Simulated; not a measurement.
# Cu2S2, a composed functional: a self-consistent calculation at fixed positions

Program: an electronic-structure code (development build), plane waves with its own PAW datasets. The cell is a known structure type with other elements put in, at an estimated volume. It was generated, and needn't be a real material.

## Input

Lengths are in Å, energies in eV and positions fractional. Keys for the starting density, mixing and convergence are left out.

```yaml
crystal:
  lattice:
    - [1.59672002, 2.76559498, 0.0]
    - [-1.59672002, 2.76559498, 0.0]
    - [0.0, 0.0, 6.2137409]
  atoms:
    - { symbol: Cu, position: [0.0, 0.0, 0.0], spin: 0.7 }
    - { symbol: Cu, position: [0.0, 0.0, 0.5], spin: 0.7 }
    - { symbol: S, position: [0.3333, 0.3334, 0.25] }
    - { symbol: S, position: [0.6666, 0.6667, 0.75] }
  symmetry: { detect: false, time_reversal: true }
kpoints:
  mp_grid: { grid: [4, 4, 2], shift: [0, 0, 0] }
magnetization:
  spin_polarized: true
scf:
  occupations: { method: fermi_dirac }
hamiltonian:
  pseudopotentials: { kind: paw }
  xc: { exchange: pbe, correlation: pbe, exx: { coeff: 0.323 } }
basis:
  ecutwfc: 420
```

## Result

- Free energy: -15053.2956 eV per cell, -3763.3239 eV per atom (its zero depends on the PAW datasets)
- Energy extrapolated to zero smearing: -15053.2946 eV per cell
- Valence electrons: 50
- k-points at the start of the run: 20
- Spin: collinear
- Total spin moment of the cell: about 1.1 μB

Electrons near each atom are the smooth valence density's integral over a sphere (radii in Å: Cu 1.40, S 1.32). The spheres may overlap, only waves up to 11 Å⁻¹ are summed, and the values aren't ionic charges. The spin moments are the program's own, from other spheres that don't overlap.

| Atom | Electrons | Spin moment, μB |
|---|---|---|
| Cu 1 | 18.77 | 0.27 |
| Cu 2 | 18.78 | 0.17 |
| S 3 | 5.41 | 0.25 |
| S 4 | 5.41 | 0.25 |

Long-wave Fourier components of the smooth valence density, as its integral over the cell times exp(-iG·r), in electrons:

| h k l | d, Å | Re | Im |
|---|---|---|---|
| 0 0 2 | 3.107 | 24.1 | 0.00 |
| 1 0 0 | 2.766 | 25.9 | 0.00 |
| 0 1 0 | 2.766 | 25.9 | 0.00 |
| 1 1 0 | 2.766 | 25.9 | 0.00 |
| 1 0 1 | 2.527 | -3.15 | 0.00 |
| 1 0 -1 | 2.527 | 3.13 | 0.00 |
| 0 1 1 | 2.527 | -3.17 | 0.00 |
| 0 1 -1 | 2.527 | 3.11 | 0.00 |
| 1 1 1 | 2.527 | 3.11 | 0.00 |
| 1 1 -1 | 2.527 | -3.17 | 0.00 |
| 0 0 3 | 2.071 | -0.02 | 0.00 |
| 0 1 2 | 2.066 | 24.4 | 0.00 |
| 0 1 -2 | 2.066 | 24.4 | 0.00 |
| 1 0 2 | 2.066 | 24.4 | 0.00 |

This state isn't known to be the ground state.
